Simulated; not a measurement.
# S4Cu2Ag2, PBE: a self-consistent calculation at fixed positions

Program: an electronic-structure code (development build), plane waves with its own PAW datasets. The cell is a known structure type with other elements put in, then strained and with its atoms displaced. It was generated, and needn't be a real material.

## Input

Lengths are in Å, energies in eV and positions fractional. Keys for the starting density, mixing and convergence are left out.

```yaml
crystal:
  lattice:
    - [0.117488, 7.184417, 0.078407]
    - [7.229754, 0.117488, -0.035905]
    - [3.701524, 3.590018, -5.657]
  atoms:
    - { symbol: S, position: [0.790025, 0.809977, 0.399079] }
    - { symbol: S, position: [0.55026, 0.046785, 0.918178] }
    - { symbol: Cu, position: [0.02506, 0.980959, 0.974942], spin: 1, spin_axis: [1.0, 0.0, 0.0] }
    - { symbol: Cu, position: [0.762697, 0.231246, 0.481017], spin: 1, spin_axis: [-0.5, 0.86602, 0.0] }
    - { symbol: Ag, position: [0.617178, 0.562947, 0.872193] }
    - { symbol: Ag, position: [0.234826, 0.774678, 0.463612] }
    - { symbol: S, position: [0.252946, 0.263347, 0.494716] }
    - { symbol: S, position: [0.979497, 0.48082, 0.067838] }
kpoints:
  mp_grid: { grid: [3, 3, 3], shift: [0.5, 0.0, 0.5] }
magnetization:
  noncollinear: true
  spin_orbit: false
scf:
  occupations: { method: fermi_dirac, width: 0.0644 }
hamiltonian:
  pseudopotentials: { kind: paw }
  xc: pbe
basis:
  ecutwfc: 420
```

## Result

- Free energy: -32031.2728 eV per cell, -4003.9091 eV per atom (its zero depends on the PAW datasets)
- Energy extrapolated to zero smearing: -32031.2356 eV per cell
- Valence electrons: 100
- k-points at the start of the run: 14
- Spin: spinor wavefunctions
- Total spin moment of the cell: about (0.6, 3.9, 0.0) μB

Electrons near each atom are the smooth valence density's integral over a sphere (radii in Å: S 1.32, Cu 1.40, Ag 1.40). The spheres may overlap, only waves up to 11 Å⁻¹ are summed, and the values aren't ionic charges. The spin moments are the program's own, under a smooth weight round each atom that overlaps its neighbours', so an atom can show some of a neighbour's spin and they needn't add up to the total.

| Atom | Electrons | Spin moment (x, y, z), μB |
|---|---|---|
| S 1 | 4.97 | 0.07, 0.46, 0.00 |
| S 2 | 4.93 | 0.09, 0.55, 0.00 |
| Cu 3 | 17.89 | 0.04, 0.27, 0.00 |
| Cu 4 | 18.01 | 0.06, 0.34, 0.00 |
| Ag 5 | 17.67 | 0.01, 0.03, 0.00 |
| Ag 6 | 17.65 | 0.00, 0.01, 0.00 |
| S 7 | 4.86 | 0.10, 0.62, 0.00 |
| S 8 | 4.94 | 0.09, 0.57, 0.00 |

Long-wave Fourier components of the smooth valence density, as its integral over the cell times exp(-iG·r), in electrons:

| h k l | d, Å | Re | Im |
|---|---|---|---|
| 1 0 0 | 6.130 | 9.14 | 11.3 |
| 0 1 1 | 6.125 | 0.11 | 0.98 |
| 0 1 0 | 6.068 | 7.70 | 5.53 |
| 1 0 1 | 6.010 | -2.37 | -4.70 |
| 0 0 1 | 5.677 | -4.88 | 6.19 |
| 1 1 1 | 5.179 | -0.47 | -7.68 |
| 1 -1 0 | 5.012 | -0.78 | -9.78 |
| 1 1 0 | 3.842 | 39.4 | -10.4 |
| 1 1 2 | 3.810 | 44.0 | 19.5 |
| 1 -1 -1 | 3.800 | 36.9 | -22.5 |
| 1 -1 1 | 3.716 | 44.6 | 6.98 |
| 0 2 1 | 3.613 | 70.3 | 8.72 |
| 2 0 1 | 3.590 | 67.9 | -6.59 |
| 1 0 -1 | 3.379 | 11.1 | 12.6 |

This state isn't known to be the ground state.
